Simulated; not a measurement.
# RbZn4As3, a composed functional: a self-consistent calculation at fixed positions

Program: an electronic-structure code (development build), plane waves with its own PAW datasets. The cell is disordered. It was generated, and needn't be a real material.

## Input

Lengths are in Å, energies in eV and positions fractional. Keys for the starting density, mixing and convergence are left out.

```yaml
crystal:
  lattice:
    - [5.550046, -0.540064, 0.821582]
    - [-0.329853, 7.079702, 0.143278]
    - [0.793503, -0.670309, 4.821765]
  atoms:
    - { symbol: Rb, position: [0.928861, 0.913493, 0.531681] }
    - { symbol: Zn, position: [0.091492, 0.482904, 0.536548] }
    - { symbol: Zn, position: [0.50004, 0.132641, 0.407738] }
    - { symbol: Zn, position: [0.649825, 0.665337, 0.087094] }
    - { symbol: Zn, position: [0.713823, 0.299854, 0.922536] }
    - { symbol: As, position: [0.197989, 0.602376, 0.018847] }
    - { symbol: As, position: [0.568083, 0.501531, 0.56729] }
    - { symbol: As, position: [0.194351, 0.228219, 0.925121] }
kpoints:
  mp_grid: { grid: [4, 3, 4], shift: [0.5, 0.0, 0.5] }
magnetization:
  spin_polarized: false
scf:
  occupations: { method: gaussian, width: 0.0197 }
  lower_state_search: "off"
hamiltonian:
  pseudopotentials: { kind: paw }
  xc: { exchange: { rpw86: 0.17, b88: 0.83 }, correlation: pbe }
basis:
  ecutwfc: 420
```

## Result

- Free energy: -31220.3215 eV per cell, -3902.5402 eV per atom (its zero depends on the PAW datasets)
- Energy extrapolated to zero smearing: -31220.3215 eV per cell
- Valence electrons: 102
- k-points at the start of the run: 24
- Spin: not polarised

Electrons near each atom are the smooth valence density's integral over a sphere (radii in Å: Rb 1.40, Zn 1.40, As 1.40). The spheres may overlap, only waves up to 11 Å⁻¹ are summed, and the values aren't ionic charges.

| Atom | Electrons |
|---|---|
| Rb 1 | 7.53 |
| Zn 2 | 11.16 |
| Zn 3 | 11.10 |
| Zn 4 | 11.13 |
| Zn 5 | 11.16 |
| As 6 | 14.01 |
| As 7 | 13.99 |
| As 8 | 13.86 |

Long-wave Fourier components of the smooth valence density, as its integral over the cell times exp(-iG·r), in electrons:

| h k l | d, Å | Re | Im |
|---|---|---|---|
| 0 1 0 | 6.995 | -29.0 | -11.7 |
| 1 0 0 | 5.321 | -7.39 | -3.13 |
| 0 0 1 | 4.666 | 5.22 | 6.62 |
| 1 -1 0 | 4.470 | 5.91 | -1.31 |
| 1 0 1 | 4.192 | 7.75 | -0.63 |
| 0 1 -1 | 4.044 | -15.3 | 6.25 |
| 1 1 0 | 4.034 | -2.41 | 7.14 |
| 1 -1 1 | 3.879 | -1.69 | 14.8 |
| 0 1 1 | 3.738 | 5.64 | -6.77 |
| 0 2 0 | 3.498 | 1.98 | -19.2 |
| 1 1 1 | 3.366 | 4.51 | -3.86 |
| 1 0 -1 | 3.078 | 3.32 | -12.3 |
| 1 -2 0 | 3.076 | 13.1 | -15.7 |
| 1 -2 1 | 2.925 | 0.24 | 10.5 |

This state isn't known to be the ground state.
